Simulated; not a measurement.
# Mn2V2As2, r2SCAN: a self-consistent calculation at fixed positions

Program: an electronic-structure code (development build), plane waves with its own PAW datasets. The cell matches entry 1008988 of the Crystallography Open Database, at 1.012 times its volume per atom.

## Input

Lengths are in Å, energies in eV and positions fractional. Keys for the starting density, mixing and convergence are left out.

```yaml
crystal:
  lattice:
    - [3.736192, 0.0, 0.0]
    - [0.0, 3.736192, 0.0]
    - [0.0, 0.0, 6.507719]
  atoms:
    - { symbol: Mn, position: [0.0, 0.5, 0.351] }
    - { symbol: Mn, position: [0.5, 0.0, 0.649] }
    - { symbol: V, position: [0.0, 0.0, 0.0] }
    - { symbol: V, position: [0.5, 0.5, 0.0] }
    - { symbol: As, position: [0.0, 0.5, 0.727] }
    - { symbol: As, position: [0.5, 0.0, 0.273] }
kpoints:
  mp_grid: { grid: [5, 5, 3], shift: [0.0, 0.0, 0.5] }
magnetization:
  spin_polarized: false
scf:
  occupations: { method: fermi_dirac }
  lower_state_search: "off"
hamiltonian:
  pseudopotentials: { kind: paw }
  xc: r2scan
basis:
  ecutwfc: 500
```

## Result

- Free energy: -23370.6298 eV per cell, -3895.1050 eV per atom (its zero depends on the PAW datasets)
- Energy extrapolated to zero smearing: -23370.5050 eV per cell
- Valence electrons: 86
- k-points at the start of the run: 12
- Spin: not polarised

Electrons near each atom are the smooth valence density's integral over a sphere (radii in Å: Mn 1.40, V 1.40, As 1.40). The spheres may overlap, only waves up to 11 Å⁻¹ are summed, and the values aren't ionic charges.

| Atom | Electrons |
|---|---|
| Mn 1 | 14.36 |
| Mn 2 | 14.36 |
| V 3 | 12.35 |
| V 4 | 12.35 |
| As 5 | 14.42 |
| As 6 | 14.42 |

Long-wave Fourier components of the smooth valence density, as its integral over the cell times exp(-iG·r), in electrons:

| h k l | d, Å | Re | Im |
|---|---|---|---|
| 0 0 1 | 6.508 | 3.13 | 0.00 |
| 0 0 2 | 3.254 | -9.12 | 0.00 |
| 0 1 1 | 3.240 | 0.00 | -3.28 |
| 0 1 -1 | 3.240 | 0.00 | 3.28 |
| 1 0 1 | 3.240 | 0.00 | 3.28 |
| 1 0 -1 | 3.240 | 0.00 | -3.28 |
| 1 1 0 | 2.642 | -22.5 | 0.00 |
| 1 -1 0 | 2.642 | -22.5 | 0.00 |
| 0 1 2 | 2.454 | 0.00 | -12.2 |
| 0 1 -2 | 2.454 | 0.00 | 12.2 |
| 1 0 2 | 2.454 | 0.00 | 12.2 |
| 1 0 -2 | 2.454 | 0.00 | -12.2 |
| 1 1 1 | 2.448 | 27.1 | 0.00 |
| 1 1 -1 | 2.448 | 27.1 | 0.00 |

This state isn't known to be the ground state.
